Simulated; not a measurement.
# SBi, Hartree-Fock: a self-consistent calculation at fixed positions

Program: an electronic-structure code (development build), plane waves with its own PAW datasets. The cell is a known structure type with other elements put in, at an estimated volume. It was generated, and needn't be a real material.

## Input

Lengths are in Å, energies in eV and positions fractional. Keys for the starting density, mixing and convergence are left out.

```yaml
crystal:
  lattice:
    - [0.0, 2.852251, 2.852251]
    - [2.852251, 0.0, 2.852251]
    - [2.852251, 2.852251, 0.0]
  atoms:
    - { symbol: S, position: [0.5, 0.5, 0.5] }
    - { symbol: Bi, position: [0.0, 0.0, 0.0] }
kpoints:
  mp_grid: { grid: [3, 3, 3], shift: [0, 0, 0] }
magnetization:
  spin_polarized: false
scf:
  occupations: { method: fermi_dirac, width: 0.0244 }
hamiltonian:
  pseudopotentials: { kind: paw }
  xc: hf
basis:
  ecutwfc: 420
```

## Result

The hybrid ran on the mesh above. Its free energy and density were then corrected to a 6×6×6 mesh, by adding the change that a PBE run showed between the two meshes.

- Free energy: -13145.8437 eV per cell, -6572.9218 eV per atom (its zero depends on the PAW datasets)
- Valence electrons: 21
- k-points at the start of the run: 4
- Spin: not polarised

Electrons near each atom are the smooth valence density's integral over a sphere (radii in Å: S 1.32, Bi 1.40). The spheres may overlap, only waves up to 11 Å⁻¹ are summed, and the values aren't ionic charges.

| Atom | Electrons |
|---|---|
| S 1 | 5.38 |
| Bi 2 | 12.63 |

Long-wave Fourier components of the smooth valence density, as its integral over the cell times exp(-iG·r), in electrons:

| h k l | d, Å | Re | Im |
|---|---|---|---|
| 0 0 1 | 3.293 | 5.53 | 0.00 |
| 0 1 0 | 3.293 | 5.53 | 0.00 |
| 1 0 0 | 3.293 | 5.53 | 0.00 |
| 1 1 1 | 3.293 | 5.53 | 0.00 |
| 0 1 1 | 2.852 | 9.83 | 0.00 |
| 1 0 1 | 2.852 | 9.83 | 0.00 |
| 1 1 0 | 2.852 | 9.83 | 0.00 |
| 0 1 -1 | 2.017 | 5.29 | 0.00 |
| 1 0 -1 | 2.017 | 5.29 | 0.00 |
| 1 1 2 | 2.017 | 5.29 | 0.00 |
| 1 2 1 | 2.017 | 5.29 | 0.00 |
| 1 -1 0 | 2.017 | 5.29 | 0.00 |
| 2 1 1 | 2.017 | 5.29 | 0.00 |
| 0 1 2 | 1.720 | 3.02 | 0.00 |

A later search on this cell and these settings reached a state 240 meV per atom lower, so the state above isn't the ground state.
